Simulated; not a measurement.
# O8S2Li2K2, r2SCAN: a self-consistent calculation at fixed positions

Program: an electronic-structure code (development build), plane waves with its own PAW datasets. The cell is strained, with displaced atoms. It was generated, and needn't be a real material.

## Input

Lengths are in Å, energies in eV and positions fractional. Keys for the starting density, mixing and convergence are left out.

```yaml
crystal:
  lattice:
    - [5.086705, 0.129514, -0.20072]
    - [-2.43119, 4.429485, 0.094089]
    - [-0.337025, -0.012158, 8.598414]
  atoms:
    - { symbol: O, position: [0.594229, 0.944847, 0.950931] }
    - { symbol: O, position: [0.649501, 0.589193, 0.451574] }
    - { symbol: O, position: [0.053344, 0.65424, 0.95298] }
    - { symbol: O, position: [0.39917, 0.055448, 0.458638] }
    - { symbol: O, position: [0.340879, 0.3961, 0.957084] }
    - { symbol: O, position: [0.944502, 0.345944, 0.453339] }
    - { symbol: S, position: [0.334958, 0.667378, 0.902181] }
    - { symbol: S, position: [0.67431, 0.348654, 0.397863] }
    - { symbol: Li, position: [0.336252, 0.669436, 0.512052] }
    - { symbol: Li, position: [0.661583, 0.3227, 0.008582] }
    - { symbol: K, position: [0.997874, 0.999936, 0.190121] }
    - { symbol: K, position: [0.998401, 0.995605, 0.693008] }
    - { symbol: O, position: [0.339149, 0.669017, 0.732555] }
    - { symbol: O, position: [0.656649, 0.330459, 0.230276] }
kpoints:
  mp_grid: { grid: [4, 4, 2], shift: [0.5, 0.0, 0.0] }
magnetization:
  spin_polarized: false
scf:
  occupations: { method: cold, width: 0.2189 }
  lower_state_search: "off"
hamiltonian:
  pseudopotentials: { kind: paw }
  xc: r2scan
basis:
  ecutwfc: 500
```

## Result

- Free energy: -9862.4334 eV per cell, -704.4595 eV per atom (its zero depends on the PAW datasets)
- Energy extrapolated to zero smearing: -9862.4334 eV per cell
- Valence electrons: 84
- k-points at the start of the run: 16
- Spin: not polarised

Electrons near each atom are the smooth valence density's integral over a sphere (radii in Å: O 0.95, S 1.32, Li 1.40, K 1.40). The spheres may overlap, only waves up to 11 Å⁻¹ are summed, and the values aren't ionic charges.

| Atom | Electrons |
|---|---|
| O 1 | 6.02 |
| O 2 | 6.14 |
| O 3 | 5.94 |
| O 4 | 5.84 |
| O 5 | 6.04 |
| O 6 | 6.07 |
| S 7 | 10.39 |
| S 8 | 10.66 |
| Li 9 | 3.81 |
| Li 10 | 3.88 |
| K 11 | 7.83 |
| K 12 | 7.82 |
| O 13 | 6.03 |
| O 14 | 6.05 |

Long-wave Fourier components of the smooth valence density, as the integral over the cell of the density times exp(-iG·r), in electrons:

| h k l | d, Å | Re | Im |
|---|---|---|---|
| 0 0 1 | 8.578 | 0.25 | 0.11 |
| 1 0 0 | 4.513 | -3.22 | -0.20 |
| 0 1 0 | 4.490 | -2.68 | -0.12 |
| 1 -1 0 | 4.323 | -2.44 | -0.51 |
| 0 0 2 | 4.289 | 13.4 | 12.3 |
| 1 0 -1 | 4.114 | -14.2 | -5.91 |
| 0 1 1 | 3.978 | -14.0 | 6.09 |
| 0 1 -1 | 3.978 | 14.9 | 4.86 |
| 1 -1 -1 | 3.969 | 14.2 | 6.29 |
| 1 0 1 | 3.884 | 14.0 | -5.56 |
| 1 -1 1 | 3.761 | -13.8 | 5.10 |
| 1 0 -2 | 3.223 | -8.99 | 9.49 |
| 1 -1 -2 | 3.152 | -9.63 | 10.0 |
| 0 1 2 | 3.102 | -9.37 | -11.0 |

This state isn't known to be the ground state.
